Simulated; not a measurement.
# Mn4, PBE: a self-consistent calculation at fixed positions

Program: an electronic-structure code (development build), plane waves with its own PAW datasets. The cell is strained, with displaced atoms. It was generated, and needn't be a real material.

## Input

Lengths are in Å, energies in eV and positions fractional. Keys for the starting density, mixing and convergence are left out.

```yaml
crystal:
  lattice:
    - [-1.713031, 0.027912, 1.726772]
    - [1.772635, -3.460055, 1.730552]
    - [1.698627, 3.441871, 1.768192]
  atoms:
    - { symbol: Mn, position: [0.096629, 0.981764, 0.99332] }
    - { symbol: Mn, position: [0.95504, 0.483189, 0.488932] }
    - { symbol: Mn, position: [0.513396, 0.988394, 0.489108] }
    - { symbol: Mn, position: [0.511086, 0.528667, 0.00456] }
kpoints:
  mp_grid: { grid: [7, 5, 5], shift: [0.5, 0.5, 0.0] }
magnetization:
  spin_polarized: false
scf:
  occupations: { method: fermi_dirac, width: 0.0337 }
  lower_state_search: "off"
hamiltonian:
  pseudopotentials: { kind: paw }
  xc: pbe
basis:
  ecutwfc: 420
```

## Result

- Free energy: -15594.7725 eV per cell, -3898.6931 eV per atom (its zero depends on the PAW datasets)
- Energy extrapolated to zero smearing: -15594.7628 eV per cell
- Valence electrons: 60
- k-points at the start of the run: 88
- Spin: not polarised

Electrons near each atom are the smooth valence density's integral over a sphere (radii in Å: Mn 1.40). The spheres may overlap, only waves up to 11 Å⁻¹ are summed, and the values aren't ionic charges.

| Atom | Electrons |
|---|---|
| Mn 1 | 15.49 |
| Mn 2 | 15.41 |
| Mn 3 | 15.47 |
| Mn 4 | 15.51 |

Long-wave Fourier components of the smooth valence density, as its integral over the cell times exp(-iG·r), in electrons:

| h k l | d, Å | Re | Im |
|---|---|---|---|
| 0 1 0 | 4.025 | 0.15 | 3.18 |
| 0 0 1 | 3.996 | 0.04 | -1.52 |
| 0 1 -1 | 3.450 | 0.09 | 2.91 |
| 0 1 1 | 2.464 | 0.03 | 3.62 |
| 1 0 0 | 2.432 | -1.92 | -1.24 |
| 1 0 1 | 2.096 | -0.70 | -6.23 |
| 0 2 -1 | 2.090 | -0.47 | -2.79 |
| 1 -1 0 | 2.088 | -1.78 | -4.43 |
| 0 1 -2 | 2.078 | 0.04 | 0.97 |
| 1 1 0 | 2.075 | -0.58 | -8.44 |
| 1 0 -1 | 2.059 | -1.47 | -7.14 |
| 0 2 0 | 2.012 | 29.0 | 1.72 |
| 1 -1 1 | 2.010 | 27.9 | -2.91 |
| 0 0 2 | 1.998 | 29.5 | 2.23 |

This state isn't known to be the ground state.
